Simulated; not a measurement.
# Rh4Ho, revPBE: a self-consistent calculation at fixed positions

Program: an electronic-structure code (development build), plane waves with its own PAW datasets. The cell is a crystal's, with a point defect. It was generated, and needn't be a real material.

## Input

Lengths are in Å, energies in eV and positions fractional. Keys for the starting density, mixing and convergence are left out.

```yaml
crystal:
  lattice:
    - [5.169024, 0.001283, -0.000518]
    - [-2.583401, 4.42834, -0.00691]
    - [-0.000425, -0.006794, 4.230685]
  atoms:
    - { symbol: Rh, position: [0.516483, 0.505623, 0.511065] }
    - { symbol: Rh, position: [0.000677, 0.509664, 0.49293] }
    - { symbol: Ho, position: [0.019342, 0.014625, 0.007613] }
    - { symbol: Rh, position: [0.343024, 0.675308, 0.992773] }
    - { symbol: Rh, position: [0.628304, 0.303756, 0.006427] }
kpoints:
  mp_grid: { grid: [4, 4, 4], shift: [0.0, 0.5, 0.5] }
magnetization:
  spin_polarized: false
scf:
  occupations: { method: fermi_dirac }
  lower_state_search: "off"
hamiltonian:
  pseudopotentials: { kind: paw }
  xc: revpbe
basis:
  ecutwfc: 420
```

## Result

- Free energy: -36957.8389 eV per cell, -7391.5678 eV per atom (its zero depends on the PAW datasets)
- Energy extrapolated to zero smearing: -36957.4021 eV per cell
- Valence electrons: 89
- k-points at the start of the run: 32
- Spin: not polarised

Electrons near each atom are the smooth valence density's integral over a sphere (radii in Å: Rh 1.40, Ho 1.40). The spheres may overlap, only waves up to 11 Å⁻¹ are summed, and the values aren't ionic charges.

| Atom | Electrons |
|---|---|
| Rh 1 | 16.35 |
| Rh 2 | 16.26 |
| Ho 3 | 18.95 |
| Rh 4 | 16.26 |
| Rh 5 | 16.27 |

Long-wave Fourier components of the smooth valence density, as its integral over the cell times exp(-iG·r), in electrons:

| h k l | d, Å | Re | Im |
|---|---|---|---|
| 1 0 0 | 4.465 | -0.33 | -2.22 |
| 1 -1 0 | 4.463 | 3.76 | -2.52 |
| 0 1 0 | 4.429 | -21.1 | -0.94 |
| 0 0 1 | 4.231 | 16.3 | -0.39 |
| 1 0 -1 | 3.074 | -0.48 | -2.14 |
| 1 -1 1 | 3.073 | 2.75 | 1.23 |
| 1 0 1 | 3.068 | 0.66 | -5.86 |
| 1 -1 -1 | 3.068 | 4.38 | 0.16 |
| 0 1 -1 | 3.064 | 27.7 | -1.88 |
| 0 1 1 | 3.054 | 25.8 | -3.87 |
| 2 -1 0 | 2.584 | 11.5 | 1.38 |
| 1 1 0 | 2.564 | 29.0 | -0.45 |
| 1 -2 0 | 2.563 | 30.1 | 1.39 |
| 2 0 0 | 2.233 | 22.3 | -4.81 |

This state isn't known to be the ground state.
